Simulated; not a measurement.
# C2Ni2Nd, BLYP: a self-consistent calculation at fixed positions

Program: an electronic-structure code (development build), plane waves with its own PAW datasets. The cell is a known structure type with other elements put in, at an estimated volume. It was generated, and needn't be a real material.

## Input

Lengths are in Å, energies in eV and positions fractional. Keys for the starting density, mixing and convergence are left out.

```yaml
crystal:
  lattice:
    - [0.0, 3.633554, 0.0]
    - [3.633554, 0.0, 0.0]
    - [1.816777, 1.816777, -4.498283]
  atoms:
    - { symbol: C, position: [0.375, 0.375, 0.25] }
    - { symbol: C, position: [0.625, 0.625, 0.75] }
    - { symbol: Ni, position: [0.75, 0.25, 0.5] }
    - { symbol: Ni, position: [0.25, 0.75, 0.5] }
    - { symbol: Nd, position: [0.0, 0.0, 0.0] }
kpoints:
  mp_grid: { grid: [5, 5, 4], shift: [0.5, 0.5, 0.0] }
magnetization:
  spin_polarized: false
scf:
  occupations: { method: gaussian, width: 0.289 }
  lower_state_search: "off"
hamiltonian:
  pseudopotentials: { kind: paw }
  xc: blyp
basis:
  ecutwfc: 420
```

## Result

- Free energy: -19548.3385 eV per cell, -3909.6677 eV per atom (its zero depends on the PAW datasets)
- Energy extrapolated to zero smearing: -19547.9927 eV per cell
- Valence electrons: 58
- k-points at the start of the run: 33
- Spin: not polarised

Electrons near each atom are the smooth valence density's integral over a sphere (radii in Å: C 1.06, Ni 1.38, Nd 1.40). The spheres may overlap, only waves up to 11 Å⁻¹ are summed, and the values aren't ionic charges.

| Atom | Electrons |
|---|---|
| C 1 | 3.59 |
| C 2 | 3.59 |
| Ni 3 | 18.10 |
| Ni 4 | 18.10 |
| Nd 5 | 11.66 |

Long-wave Fourier components of the smooth valence density, as its integral over the cell times exp(-iG·r), in electrons:

| h k l | d, Å | Re | Im |
|---|---|---|---|
| 0 0 1 | 4.498 | -21.8 | 0.00 |
| 0 1 0 | 3.369 | 3.80 | 0.00 |
| 1 0 0 | 3.369 | 3.80 | 0.00 |
| 0 1 1 | 3.369 | 3.80 | 0.00 |
| 1 0 1 | 3.369 | 3.80 | 0.00 |
| 1 1 1 | 2.569 | -16.1 | 0.00 |
| 1 -1 0 | 2.569 | -16.1 | 0.00 |
| 0 1 2 | 2.313 | 6.62 | 0.00 |
| 0 1 -1 | 2.313 | 6.62 | 0.00 |
| 1 0 2 | 2.313 | 6.62 | 0.00 |
| 1 0 -1 | 2.313 | 6.62 | 0.00 |
| 0 0 2 | 2.249 | 23.8 | 0.00 |
| 1 1 0 | 2.231 | 26.9 | 0.00 |
| 1 1 2 | 2.231 | 26.9 | 0.00 |

This state isn't known to be the ground state.
